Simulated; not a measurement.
# MgSnLi2, PBE: a self-consistent calculation at fixed positions

Program: an electronic-structure code (development build), plane waves with its own PAW datasets. The cell is a known structure type with other elements put in, then strained and with its atoms displaced. It was generated, and needn't be a real material.

## Input

Lengths are in Å, energies in eV and positions fractional. Keys for the starting density, mixing and convergence are left out.

```yaml
crystal:
  lattice:
    - [0.01572, 3.341017, 3.259342]
    - [3.216281, 0.109768, 3.165293]
    - [3.335573, 3.366262, -0.009525]
  atoms:
    - { symbol: Mg, position: [0.014457, 0.94591, 0.043786] }
    - { symbol: Sn, position: [0.530451, 0.444003, 0.461739] }
    - { symbol: Li, position: [0.32907, 0.231621, 0.21086] }
    - { symbol: Li, position: [0.694678, 0.69347, 0.782251] }
kpoints:
  mp_grid: { grid: [5, 5, 5], shift: [0.0, 0.0, 0.5] }
magnetization:
  spin_polarized: false
scf:
  occupations: { method: fermi_dirac }
  lower_state_search: "off"
hamiltonian:
  pseudopotentials: { kind: paw }
  xc: pbe
basis:
  ecutwfc: 420
```

## Result

- Free energy: -8358.2538 eV per cell, -2089.5635 eV per atom (its zero depends on the PAW datasets)
- Energy extrapolated to zero smearing: -8358.2448 eV per cell
- Valence electrons: 30
- k-points at the start of the run: 63
- Spin: not polarised

Electrons near each atom are the smooth valence density's integral over a sphere (radii in Å: Mg 1.40, Sn 1.40, Li 1.40). The spheres may overlap, only waves up to 11 Å⁻¹ are summed, and the values aren't ionic charges.

| Atom | Electrons |
|---|---|
| Mg 1 | 8.92 |
| Sn 2 | 12.37 |
| Li 3 | 2.95 |
| Li 4 | 2.94 |

Long-wave Fourier components of the smooth valence density, as its integral over the cell times exp(-iG·r), in electrons:

| h k l | d, Å | Re | Im |
|---|---|---|---|
| 0 0 1 | 3.823 | -1.08 | -4.46 |
| 1 1 1 | 3.807 | 0.09 | -3.81 |
| 1 0 0 | 3.786 | -3.64 | 1.29 |
| 0 1 0 | 3.641 | -2.21 | -0.84 |
| 1 0 1 | 3.296 | 11.8 | -2.00 |
| 0 1 1 | 3.265 | 10.8 | 4.38 |
| 1 1 0 | 3.215 | 12.3 | 2.65 |
| 1 1 2 | 2.369 | 14.2 | 2.53 |
| 2 1 1 | 2.333 | 14.7 | 0.84 |
| 1 0 -1 | 2.329 | 14.4 | -1.71 |
| 1 -1 0 | 2.272 | 13.7 | -6.64 |
| 0 1 -1 | 2.271 | 13.9 | 4.87 |
| 1 2 1 | 2.254 | 12.8 | 7.14 |
| 2 1 2 | 2.013 | -0.79 | -4.66 |

This state isn't known to be the ground state.
